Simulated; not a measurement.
# PdCd, r2SCAN: a self-consistent calculation at fixed positions

Program: an electronic-structure code (development build), plane waves with its own PAW datasets. The cell is a known structure type with other elements put in, at an estimated volume. It was generated, and needn't be a real material.

## Input

Lengths are in Å, energies in eV and positions fractional. Keys for the starting density, mixing and convergence are left out.

```yaml
crystal:
  lattice:
    - [3.219037, 0.0, 0.0]
    - [0.0, 3.219037, 0.0]
    - [0.0, 0.0, 3.219037]
  atoms:
    - { symbol: Pd, position: [0.0, 0.0, 0.0] }
    - { symbol: Cd, position: [0.5, 0.5, 0.5] }
kpoints:
  mp_grid: { grid: [6, 6, 6], shift: [0.5, 0.5, 0.5] }
magnetization:
  spin_polarized: false
scf:
  occupations: { method: cold, width: 0.1406 }
  lower_state_search: "off"
hamiltonian:
  pseudopotentials: { kind: paw }
  xc: r2scan
basis:
  ecutwfc: 500
```

## Result

- Free energy: -15254.8041 eV per cell, -7627.4020 eV per atom (its zero depends on the PAW datasets)
- Energy extrapolated to zero smearing: -15254.8010 eV per cell
- Valence electrons: 38
- k-points at the start of the run: 10
- Spin: not polarised

Electrons near each atom are the smooth valence density's integral over a sphere (radii in Å: Pd 1.40, Cd 1.40). The spheres may overlap, only waves up to 11 Å⁻¹ are summed, and the values aren't ionic charges.

| Atom | Electrons |
|---|---|
| Pd 1 | 17.35 |
| Cd 2 | 18.90 |

Long-wave Fourier components of the smooth valence density, as its integral over the cell times exp(-iG·r), in electrons:

| h k l | d, Å | Re | Im |
|---|---|---|---|
| 0 0 1 | 3.219 | -1.75 | 0.00 |
| 0 1 0 | 3.219 | -1.75 | 0.00 |
| 1 0 0 | 3.219 | -1.75 | 0.00 |
| 0 1 1 | 2.276 | 19.5 | 0.00 |
| 0 1 -1 | 2.276 | 19.5 | 0.00 |
| 1 0 1 | 2.276 | 19.5 | 0.00 |
| 1 0 -1 | 2.276 | 19.5 | 0.00 |
| 1 1 0 | 2.276 | 19.5 | 0.00 |
| 1 -1 0 | 2.276 | 19.5 | 0.00 |
| 1 1 1 | 1.859 | -1.81 | 0.00 |
| 1 1 -1 | 1.859 | -1.81 | 0.00 |
| 1 -1 1 | 1.859 | -1.81 | 0.00 |
| 1 -1 -1 | 1.859 | -1.81 | 0.00 |
| 0 0 2 | 1.609 | 11.7 | 0.00 |

This state isn't known to be the ground state.
